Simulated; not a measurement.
# Au2Te4La2, PBE: a self-consistent calculation at fixed positions

Program: an electronic-structure code (development build), plane waves with its own PAW datasets. The cell is a known structure type with other elements put in, then strained and with its atoms displaced. It was generated, and needn't be a real material.

## Input

Lengths are in Å, energies in eV and positions fractional. Keys for the starting density, mixing and convergence are left out.

```yaml
crystal:
  lattice:
    - [4.683504, -0.007663, -0.043765]
    - [-0.007663, 4.779776, 0.002374]
    - [-0.102921, 0.005582, 10.908418]
  atoms:
    - { symbol: Au, position: [0.745347, 0.223441, 0.003585] }
    - { symbol: Au, position: [0.269665, 0.763594, 0.998933] }
    - { symbol: Te, position: [0.276779, 0.24301, 0.163919] }
    - { symbol: Te, position: [0.751277, 0.75126, 0.819484] }
    - { symbol: La, position: [0.253015, 0.263115, 0.757701] }
    - { symbol: La, position: [0.757895, 0.73429, 0.251126] }
    - { symbol: Te, position: [0.752326, 0.250591, 0.503386] }
    - { symbol: Te, position: [0.273157, 0.737595, 0.495164] }
kpoints:
  mp_grid: { grid: [4, 4, 2], shift: [0.5, 0.5, 0.0] }
magnetization:
  spin_polarized: false
scf:
  occupations: { method: fermi_dirac }
  lower_state_search: "off"
hamiltonian:
  pseudopotentials: { kind: paw }
  xc: pbe
basis:
  ecutwfc: 420
```

## Result

- Free energy: -66724.6095 eV per cell, -8340.5762 eV per atom (its zero depends on the PAW datasets)
- Energy extrapolated to zero smearing: -66724.4996 eV per cell
- Valence electrons: 124
- k-points at the start of the run: 16
- Spin: not polarised

Electrons near each atom are the smooth valence density's integral over a sphere (radii in Å: Au 1.40, Te 1.40, La 1.40). The spheres may overlap, only waves up to 11 Å⁻¹ are summed, and the values aren't ionic charges.

| Atom | Electrons |
|---|---|
| Au 1 | 17.76 |
| Au 2 | 17.76 |
| Te 3 | 14.08 |
| Te 4 | 14.07 |
| La 5 | 8.10 |
| La 6 | 8.10 |
| Te 7 | 13.99 |
| Te 8 | 13.99 |

Long-wave Fourier components of the smooth valence density, as its integral over the cell times exp(-iG·r), in electrons:

| h k l | d, Å | Re | Im |
|---|---|---|---|
| 0 0 1 | 10.907 | 20.7 | 0.32 |
| 0 0 2 | 5.454 | 29.1 | -0.93 |
| 0 1 0 | 4.780 | 2.25 | 0.15 |
| 1 0 0 | 4.683 | -5.78 | 0.42 |
| 0 1 1 | 4.379 | -3.41 | -1.55 |
| 0 1 -1 | 4.376 | 13.5 | -0.97 |
| 1 0 -1 | 4.333 | 6.95 | -2.85 |
| 1 0 1 | 4.274 | -10.4 | 0.07 |
| 0 0 3 | 3.636 | -16.6 | -4.28 |
| 0 1 2 | 3.596 | -16.0 | -2.31 |
| 0 1 -2 | 3.593 | 22.3 | -1.22 |
| 1 0 -2 | 3.586 | 12.5 | -3.28 |
| 1 0 2 | 3.520 | -17.8 | -0.19 |
| 1 -1 0 | 3.350 | -16.2 | 2.09 |

This state isn't known to be the ground state.
